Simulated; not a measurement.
# W3B4, PBE: a self-consistent calculation at fixed positions

Program: an electronic-structure code (development build), plane waves with its own PAW datasets. The cell is a known structure type with other elements put in, at an estimated volume. It was generated, and needn't be a real material.

## Input

Lengths are in Å, energies in eV and positions fractional. Keys for the starting density, mixing and convergence are left out.

```yaml
crystal:
  lattice:
    - [0.0, 3.220432, 0.0]
    - [3.138345, 0.0, 0.0]
    - [1.569172, 1.610216, -6.95901]
  atoms:
    - { symbol: W, position: [0.0, 0.0, 0.0] }
    - { symbol: W, position: [0.31247, 0.81247, 0.37506] }
    - { symbol: W, position: [0.68753, 0.18753, 0.62494] }
    - { symbol: B, position: [0.4345, 0.4345, 0.131] }
    - { symbol: B, position: [0.5655, 0.5655, 0.869] }
    - { symbol: B, position: [0.13649, 0.63649, 0.72702] }
    - { symbol: B, position: [0.86351, 0.36351, 0.27298] }
kpoints:
  mp_grid: { grid: [6, 6, 3], shift: [0.5, 0.5, 0.5] }
magnetization:
  spin_polarized: false
scf:
  occupations: { method: fermi_dirac }
  lower_state_search: "off"
hamiltonian:
  pseudopotentials: { kind: paw }
  xc: pbe
basis:
  ecutwfc: 420
```

## Result

- Free energy: -31779.7101 eV per cell, -4539.9586 eV per atom (its zero depends on the PAW datasets)
- Energy extrapolated to zero smearing: -31779.6632 eV per cell
- Valence electrons: 54
- k-points at the start of the run: 54
- Spin: not polarised

Electrons near each atom are the smooth valence density's integral over a sphere (radii in Å: W 1.40, B 1.15). The spheres may overlap, only waves up to 11 Å⁻¹ are summed, and the values aren't ionic charges.

| Atom | Electrons |
|---|---|
| W 1 | 12.70 |
| W 2 | 12.80 |
| W 3 | 12.80 |
| B 4 | 3.35 |
| B 5 | 3.35 |
| B 6 | 3.22 |
| B 7 | 3.22 |

Long-wave Fourier components of the smooth valence density, as its integral over the cell times exp(-iG·r), in electrons:

| h k l | d, Å | Re | Im |
|---|---|---|---|
| 0 0 1 | 6.959 | -2.36 | 0.00 |
| 0 0 2 | 3.479 | 5.05 | 0.00 |
| 1 0 0 | 3.138 | 1.00 | 0.00 |
| 1 0 1 | 3.138 | 1.00 | 0.00 |
| 0 1 0 | 3.062 | 8.80 | 0.00 |
| 0 1 1 | 3.062 | 8.80 | 0.00 |
| 1 0 2 | 2.646 | 15.2 | 0.00 |
| 1 0 -1 | 2.646 | 15.2 | 0.00 |
| 0 1 2 | 2.599 | -4.10 | 0.00 |
| 0 1 -1 | 2.599 | -4.10 | 0.00 |
| 0 0 3 | 2.320 | 11.7 | 0.00 |
| 1 1 1 | 2.248 | -4.82 | 0.00 |
| 1 -1 0 | 2.248 | -4.82 | 0.00 |
| 1 1 0 | 2.139 | 11.8 | 0.00 |

This state isn't known to be the ground state.
